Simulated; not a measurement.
# MnCd3, a composed functional: a self-consistent calculation at fixed positions

Program: an electronic-structure code (development build), plane waves with its own PAW datasets. The cell is a known structure type with other elements put in, then strained and with its atoms displaced. It was generated, and needn't be a real material.

## Input

Lengths are in Å, energies in eV and positions fractional. Keys for the starting density, mixing and convergence are left out.

```yaml
crystal:
  lattice:
    - [4.29858, -0.000954, -0.017308]
    - [-0.000954, 4.286728, -0.034509]
    - [-0.017308, -0.034509, 4.238127]
  atoms:
    - { symbol: Mn, position: [0.019122, 0.001983, 0.966543], spin: 4.5 }
    - { symbol: Cd, position: [0.998731, 0.489543, 0.47406], spin: 0.0 }
    - { symbol: Cd, position: [0.50535, 0.993064, 0.49573], spin: 0.0 }
    - { symbol: Cd, position: [0.466441, 0.473211, 0.987446], spin: 0.0 }
kpoints:
  mp_grid: { grid: [3, 3, 3], shift: [0, 0, 0] }
magnetization:
  spin_polarized: true
scf:
  occupations: { method: fermi_dirac }
hamiltonian:
  pseudopotentials: { kind: paw }
  xc: { exchange: pbe, correlation: pbe, exx: { coeff: 0.323 } }
basis:
  ecutwfc: 420
```

## Result

The hybrid ran on the mesh above. Its free energy and density were then corrected to a 4×4×4 mesh, by adding the change that a PBE run showed between the two meshes.

- Free energy: -28673.0396 eV per cell, -7168.2599 eV per atom (its zero depends on the PAW datasets)
- Valence electrons: 75
- k-points at the start of the run: 14
- Spin: collinear
- Total spin moment of the cell: about 4.2 μB

Electrons near each atom are the smooth valence density's integral over a sphere (radii in Å: Mn 1.40, Cd 1.40). The spheres may overlap, only waves up to 11 Å⁻¹ are summed, and the values aren't ionic charges. The spin moments are the program's own, from other spheres that don't overlap.

| Atom | Electrons | Spin moment, μB |
|---|---|---|
| Mn 1 | 13.88 | 4.35 |
| Cd 2 | 18.84 | -0.10 |
| Cd 3 | 18.83 | -0.10 |
| Cd 4 | 18.85 | -0.09 |

Long-wave Fourier components of the smooth valence density, as its integral over the cell times exp(-iG·r), in electrons:

| h k l | d, Å | Re | Im |
|---|---|---|---|
| 1 0 0 | 4.298 | -3.73 | -4.20 |
| 0 1 0 | 4.286 | -3.76 | -3.23 |
| 0 0 1 | 4.238 | -4.09 | 0.76 |
| 0 1 -1 | 3.038 | -3.49 | -5.07 |
| 1 -1 0 | 3.036 | -3.24 | 1.30 |
| 1 1 0 | 3.034 | -4.26 | 2.52 |
| 1 0 -1 | 3.030 | -3.53 | -3.88 |
| 1 0 1 | 3.006 | -2.49 | -5.33 |
| 0 1 1 | 2.989 | -3.29 | 0.83 |
| 1 1 -1 | 2.487 | 42.8 | -0.84 |
| 1 -1 1 | 2.475 | 43.5 | 2.96 |
| 1 -1 -1 | 2.461 | 42.7 | -6.94 |
| 1 1 1 | 2.447 | 41.7 | 8.85 |
| 2 0 0 | 2.149 | 37.0 | 1.67 |

This state isn't known to be the ground state.
